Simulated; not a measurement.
# InNd, PBE: a self-consistent calculation at fixed positions

Program: an electronic-structure code (development build), plane waves with its own PAW datasets. The cell is a known structure type with other elements put in, at an estimated volume. It was generated, and needn't be a real material.

## Input

Lengths are in Å, energies in eV and positions fractional. Keys for the starting density, mixing and convergence are left out.

```yaml
crystal:
  lattice:
    - [3.93243563, 0.0, 0.0]
    - [0.0, 3.93243563, 0.0]
    - [0.0, 0.0, 3.93243563]
  atoms:
    - { symbol: In, position: [0.0, 0.0, 0.0] }
    - { symbol: Nd, position: [0.5, 0.5, 0.5], spin: 3, spin_axis: [1.0, 0.0, 0.0] }
kpoints:
  mp_grid: { grid: [5, 5, 5], shift: [0.0, 0.0, 0.0] }
magnetization:
  noncollinear: true
  spin_orbit: false
  spin_spiral: { q: [-0.209, 0.498, 0.263] }
scf:
  occupations: { method: gaussian, width: 0.0141 }
hamiltonian:
  pseudopotentials: { kind: paw }
  xc: pbe
basis:
  ecutwfc: 420
```

## Result

- Free energy: -12929.7843 eV per cell, -6464.8922 eV per atom (its zero depends on the PAW datasets)
- Energy extrapolated to zero smearing: -12929.7840 eV per cell
- Valence electrons: 27
- k-points at the start of the run: 63
- Spin: spinor wavefunctions

Electrons near each atom are the smooth valence density's integral over a sphere (radii in Å: In 1.40, Nd 1.40). The spheres may overlap, only waves up to 11 Å⁻¹ are summed, and the values aren't ionic charges. The spin moments are the program's own, under a smooth weight round each atom that overlaps its neighbours', so an atom can show some of a neighbour's spin and they needn't add up to the total. Each is in the spiral's frame at its atom.

| Atom | Electrons | Spin moment (x, y, z), μB |
|---|---|---|
| In 1 | 11.48 | 0.00, 0.00, 0.00 |
| Nd 2 | 11.54 | 3.20, 0.00, 0.00 |

Long-wave Fourier components of the smooth valence density, as its integral over the cell times exp(-iG·r), in electrons:

| h k l | d, Å | Re | Im |
|---|---|---|---|
| 0 0 1 | 3.932 | 0.62 | 0.00 |
| 0 1 0 | 3.932 | 0.61 | 0.00 |
| 1 0 0 | 3.932 | 0.62 | 0.00 |
| 0 1 1 | 2.781 | 13.0 | 0.00 |
| 0 1 -1 | 2.781 | 13.0 | 0.00 |
| 1 0 1 | 2.781 | 13.0 | 0.00 |
| 1 0 -1 | 2.781 | 13.0 | 0.00 |
| 1 1 0 | 2.781 | 13.0 | 0.00 |
| 1 -1 0 | 2.781 | 13.0 | 0.00 |
| 1 1 1 | 2.270 | 1.16 | 0.00 |
| 1 1 -1 | 2.270 | 1.17 | 0.00 |
| 1 -1 1 | 2.270 | 1.16 | 0.00 |
| 1 -1 -1 | 2.270 | 1.16 | 0.00 |
| 0 0 2 | 1.966 | 7.75 | 0.00 |

A later search on this cell and these settings reached a state 1.3 meV per atom lower, so the state above isn't the ground state. An open f shell has many self-consistent states, and a run often ends in a higher one.
